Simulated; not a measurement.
# NiRuF6, PBE: a self-consistent calculation at fixed positions

Program: an electronic-structure code (development build), plane waves with its own PAW datasets. The cell is a known structure type with other elements put in, then strained and with its atoms displaced. It was generated, and needn't be a real material.

## Input

Lengths are in Å, energies in eV and positions fractional. Keys for the starting density, mixing and convergence are left out.

```yaml
crystal:
  lattice:
    - [4.78996, 0.001969, -0.012524]
    - [-2.393275, 4.183171, 0.002727]
    - [-0.012667, -2.793191, 4.466635]
  atoms:
    - { symbol: Ni, position: [0.997505, 0.016195, 0.007524], spin: 2, spin_axis: [0.44593, -0.47497, 0.75865] }
    - { symbol: Ru, position: [0.507479, 0.007534, 0.503566], spin: 2, spin_axis: [0.4485, 0.4735, -0.75805] }
    - { symbol: F, position: [0.237142, 0.878991, 0.761209] }
    - { symbol: F, position: [0.861131, 0.100632, 0.750107] }
    - { symbol: F, position: [0.648799, 0.522252, 0.74646] }
    - { symbol: F, position: [0.78145, 0.111458, 0.243788] }
    - { symbol: F, position: [0.134417, 0.895404, 0.241392] }
    - { symbol: F, position: [0.386892, 0.494614, 0.26181] }
kpoints:
  mp_grid: { grid: [5, 5, 4], shift: [0.0, 0.5, 0.0] }
magnetization:
  noncollinear: true
  spin_orbit: false
scf:
  occupations: { method: fermi_dirac }
hamiltonian:
  pseudopotentials: { kind: paw }
  xc: pbe
basis:
  ecutwfc: 420
```

## Result

- Free energy: -16563.8908 eV per cell, -2070.4864 eV per atom (its zero depends on the PAW datasets)
- Energy extrapolated to zero smearing: -16563.8124 eV per cell
- Valence electrons: 76
- k-points at the start of the run: 51
- Spin: spinor wavefunctions
- Total spin moment of the cell: about (0.0, 0.0, 0.0) μB

Electrons near each atom are the smooth valence density's integral over a sphere (radii in Å: Ni 1.38, Ru 1.40, F 0.96). The spheres may overlap, only waves up to 11 Å⁻¹ are summed, and the values aren't ionic charges. The spin moments are the program's own, under a smooth weight round each atom that overlaps its neighbours', so an atom can show some of a neighbour's spin and they needn't add up to the total.

| Atom | Electrons | Spin moment (x, y, z), μB |
|---|---|---|
| Ni 1 | 19.70 | 0.20, -0.66, 1.05 |
| Ru 2 | 15.83 | -0.16, 0.53, -0.85 |
| F 3 | 6.75 | 0.00, -0.01, 0.01 |
| F 4 | 6.83 | 0.00, 0.02, -0.03 |
| F 5 | 6.78 | 0.00, 0.01, -0.01 |
| F 6 | 6.86 | 0.01, -0.04, 0.06 |
| F 7 | 6.78 | 0.00, 0.01, -0.01 |
| F 8 | 6.76 | 0.00, 0.00, 0.01 |

Long-wave Fourier components of the smooth valence density, as its integral over the cell times exp(-iG·r), in electrons:

| h k l | d, Å | Re | Im |
|---|---|---|---|
| 0 0 1 | 4.464 | 3.60 | -0.45 |
| 0 1 -1 | 3.996 | 6.59 | -0.07 |
| 1 -1 0 | 3.973 | 6.36 | 1.78 |
| 1 0 0 | 3.966 | 4.82 | 1.69 |
| 0 1 0 | 3.546 | 31.3 | -0.95 |
| 1 0 -1 | 3.541 | 31.4 | 0.25 |
| 1 -1 1 | 3.525 | 29.9 | -1.17 |
| 0 1 -2 | 2.616 | 15.6 | -0.18 |
| 1 -1 -1 | 2.612 | 14.9 | 2.85 |
| 1 0 1 | 2.601 | 16.3 | -1.05 |
| 1 1 -1 | 2.411 | 8.37 | 0.14 |
| 1 -2 1 | 2.410 | 7.74 | 2.04 |
| 2 -1 0 | 2.395 | 4.13 | 2.38 |
| 1 0 -2 | 2.257 | 2.15 | 1.21 |

This state isn't known to be the ground state.
